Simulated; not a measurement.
# Mn2P2Rb2, HSE06: a self-consistent calculation at fixed positions

Program: an electronic-structure code (development build), plane waves with its own PAW datasets. The cell matches entry 1521903 of the Crystallography Open Database, at 0.962 times its volume per atom.

## Input

Lengths are in Å, energies in eV and positions fractional. Keys for the starting density, mixing and convergence are left out.

```yaml
crystal:
  lattice:
    - [4.21116449, 0.0, 0.0]
    - [0.0, 4.21116449, 0.0]
    - [0.0, 0.0, 7.85274578]
  atoms:
    - { symbol: Mn, position: [0.0, 0.0, 0.0], spin: 4.5 }
    - { symbol: Mn, position: [0.5, 0.5, 0.0], spin: -4.5 }
    - { symbol: P, position: [0.0, 0.5, 0.1764] }
    - { symbol: P, position: [0.5, 0.0, 0.8236] }
    - { symbol: Rb, position: [0.0, 0.5, 0.6414] }
    - { symbol: Rb, position: [0.5, 0.0, 0.3586] }
kpoints:
  mp_grid: { grid: [4, 4, 3], shift: [0, 0, 0] }
magnetization:
  spin_polarized: true
scf:
  occupations: { method: fermi_dirac }
hamiltonian:
  pseudopotentials: { kind: paw }
  xc: hse06
basis:
  ecutwfc: 420
```

## Result

- Free energy: -15851.5826 eV per cell, -2641.9304 eV per atom (its zero depends on the PAW datasets)
- Energy extrapolated to zero smearing: -15851.5826 eV per cell
- Valence electrons: 58
- k-points at the start of the run: 12
- Spin: collinear
- Total spin moment of the cell: about 0.0 μB

Electrons near each atom are the smooth valence density's integral over a sphere (radii in Å: Mn 1.40, P 1.39, Rb 1.40). The spheres may overlap, only waves up to 11 Å⁻¹ are summed, and the values aren't ionic charges. The spin moments are the program's own, from other spheres that don't overlap.

| Atom | Electrons | Spin moment, μB |
|---|---|---|
| Mn 1 | 14.17 | 4.17 |
| Mn 2 | 14.17 | -4.17 |
| P 3 | 4.67 | 0.00 |
| P 4 | 4.67 | 0.00 |
| Rb 5 | 7.51 | 0.00 |
| Rb 6 | 7.51 | 0.00 |

Long-wave Fourier components of the smooth valence density, as its integral over the cell times exp(-iG·r), in electrons:

| h k l | d, Å | Re | Im |
|---|---|---|---|
| 0 0 1 | 7.853 | 22.3 | 0.00 |
| 0 0 2 | 3.926 | 17.7 | 0.00 |
| 0 1 1 | 3.711 | 0.00 | -3.20 |
| 0 1 -1 | 3.711 | 0.00 | 3.20 |
| 1 0 1 | 3.711 | 0.00 | 3.20 |
| 1 0 -1 | 3.711 | 0.00 | -3.20 |
| 1 1 0 | 2.978 | 8.58 | 0.00 |
| 1 -1 0 | 2.978 | 8.58 | 0.00 |
| 0 1 2 | 2.872 | 0.00 | 10.3 |
| 0 1 -2 | 2.872 | 0.00 | -10.3 |
| 1 0 2 | 2.872 | 0.00 | -10.3 |
| 1 0 -2 | 2.872 | 0.00 | 10.3 |
| 1 1 1 | 2.784 | 23.2 | 0.00 |
| 1 1 -1 | 2.784 | 23.2 | 0.00 |

This state isn't known to be the ground state.
